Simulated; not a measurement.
# B2La2N2Ni2, r2SCAN: a self-consistent calculation at fixed positions

Program: an electronic-structure code (development build), plane waves with its own PAW datasets. The cell is strained, with displaced atoms. It was generated, and needn't be a real material.

## Input

Lengths are in Å, energies in eV and positions fractional. Keys for the starting density, mixing and convergence are left out.

```yaml
crystal:
  lattice:
    - [3.644574, -0.006295, -0.038948]
    - [-0.006295, 3.661958, 0.000887]
    - [-0.079775, 0.001817, 7.573811]
  atoms:
    - { symbol: B, position: [0.729366, 0.743269, 0.424343] }
    - { symbol: B, position: [0.234816, 0.322816, 0.557311] }
    - { symbol: La, position: [0.223567, 0.247562, 0.17124] }
    - { symbol: La, position: [0.759569, 0.756218, 0.844286] }
    - { symbol: "N", position: [0.711073, 0.796981, 0.181323] }
    - { symbol: "N", position: [0.272796, 0.247922, 0.835535] }
    - { symbol: Ni, position: [0.740609, 0.215765, 0.485243] }
    - { symbol: Ni, position: [0.283709, 0.773253, 0.517525] }
kpoints:
  mp_grid: { grid: [5, 5, 3], shift: [0.0, 0.0, 0.0] }
magnetization:
  spin_polarized: false
scf:
  occupations: { method: fermi_dirac, width: 0.097 }
  lower_state_search: "off"
hamiltonian:
  pseudopotentials: { kind: paw }
  xc: r2scan
basis:
  ecutwfc: 500
```

## Result

- Free energy: -25306.5534 eV per cell, -3163.3192 eV per atom (its zero depends on the PAW datasets)
- Energy extrapolated to zero smearing: -25306.5283 eV per cell
- Valence electrons: 74
- k-points at the start of the run: 38
- Spin: not polarised

Electrons near each atom are the smooth valence density's integral over a sphere (radii in Å: B 1.15, La 1.40, N 1.02, Ni 1.38). The spheres may overlap, only waves up to 11 Å⁻¹ are summed, and the values aren't ionic charges.

| Atom | Electrons |
|---|---|
| B 1 | 3.48 |
| B 2 | 3.47 |
| La 3 | 8.38 |
| La 4 | 8.33 |
| N 5 | 4.85 |
| N 6 | 4.77 |
| Ni 7 | 18.80 |
| Ni 8 | 18.90 |

Long-wave Fourier components of the smooth valence density, as its integral over the cell times exp(-iG·r), in electrons:

| h k l | d, Å | Re | Im |
|---|---|---|---|
| 0 0 1 | 7.572 | -25.1 | -0.67 |
| 0 0 2 | 3.786 | 22.1 | 0.80 |
| 0 1 0 | 3.662 | 5.98 | 0.15 |
| 1 0 0 | 3.644 | -4.42 | 0.25 |
| 1 0 -1 | 3.311 | 1.16 | 0.00 |
| 0 1 1 | 3.297 | -6.97 | -1.39 |
| 0 1 -1 | 3.296 | -0.54 | 0.87 |
| 1 0 1 | 3.257 | 6.36 | -0.41 |
| 1 0 -2 | 2.654 | 4.05 | -0.01 |
| 0 1 2 | 2.633 | 6.49 | -0.12 |
| 0 1 -2 | 2.632 | 0.30 | 0.28 |
| 1 0 2 | 2.598 | -9.89 | 0.40 |
| 1 -1 0 | 2.587 | -11.5 | 5.05 |
| 1 1 0 | 2.579 | 9.96 | -0.48 |

This state isn't known to be the ground state.
